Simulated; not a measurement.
# S4TiHf, a composed functional: a self-consistent calculation at fixed positions

Program: an electronic-structure code (development build), plane waves with its own PAW datasets. The cell is a known structure type with other elements put in, then strained and with its atoms displaced. It was generated, and needn't be a real material.

## Input

Lengths are in Å, energies in eV and positions fractional. Keys for the starting density, mixing and convergence are left out.

```yaml
crystal:
  lattice:
    - [5.872928, -0.029771, -0.006193]
    - [-0.017907, 3.527392, -0.010805]
    - [-0.006295, -0.018258, 5.916946]
  atoms:
    - { symbol: S, position: [0.258688, 0.00416, 0.336784], spin: 0.0 }
    - { symbol: S, position: [0.754234, 0.99571, 0.653111], spin: 0.0 }
    - { symbol: Ti, position: [0.014655, 0.994908, 0.987429], spin: 1.0 }
    - { symbol: S, position: [0.247845, 0.496164, 0.814937], spin: 0.0 }
    - { symbol: S, position: [0.748699, 0.495212, 0.183204], spin: 0.0 }
    - { symbol: Hf, position: [0.989544, 0.521186, 0.497196], spin: 0.0 }
kpoints:
  mp_grid: { grid: [2, 3, 2], shift: [0, 0, 0] }
magnetization:
  spin_polarized: true
scf:
  occupations: { method: fermi_dirac }
hamiltonian:
  pseudopotentials: { kind: paw }
  xc:
    exchange: pbe
    correlation: pbe
    exx: { coeff: 0.281, omega: 0.246 }
basis:
  ecutwfc: 420
```

## Result

The hybrid ran on the mesh above. Its free energy and density were then corrected to a 3×5×3 mesh, by adding the change that a PBE run showed between the two meshes.

- Free energy: -21839.5568 eV per cell, -3639.9261 eV per atom (its zero depends on the PAW datasets)
- Valence electrons: 62
- k-points at the start of the run: 8
- Spin: collinear, with every site's spin moment under 0.01 μB

Electrons near each atom are the smooth valence density's integral over a sphere (radii in Å: S 1.32, Ti 1.40, Hf 1.40). The spheres may overlap, only waves up to 11 Å⁻¹ are summed, and the values aren't ionic charges.

| Atom | Electrons |
|---|---|
| S 1 | 5.41 |
| S 2 | 5.53 |
| Ti 3 | 10.70 |
| S 4 | 5.45 |
| S 5 | 5.42 |
| Hf 6 | 24.28 |

Long-wave Fourier components of the smooth valence density, as its integral over the cell times exp(-iG·r), in electrons:

| h k l | d, Å | Re | Im |
|---|---|---|---|
| 0 0 1 | 5.917 | -14.2 | 0.19 |
| 1 0 0 | 5.873 | 32.7 | 0.58 |
| 1 0 -1 | 4.173 | -12.4 | -3.00 |
| 1 0 1 | 4.164 | -11.1 | -1.63 |
| 0 1 0 | 3.527 | -10.9 | 2.64 |
| 0 1 -1 | 3.038 | 19.4 | -2.95 |
| 1 -1 0 | 3.037 | -9.97 | -4.36 |
| 0 1 1 | 3.022 | 19.2 | -1.39 |
| 1 1 0 | 3.010 | -10.4 | 0.76 |
| 0 0 2 | 2.958 | 18.5 | 1.54 |
| 2 0 0 | 2.936 | 13.7 | 1.26 |
| 1 -1 1 | 2.707 | 14.5 | 3.27 |
| 1 -1 -1 | 2.698 | 29.6 | 1.24 |
| 1 1 -1 | 2.690 | 30.0 | -2.40 |

This state isn't known to be the ground state.
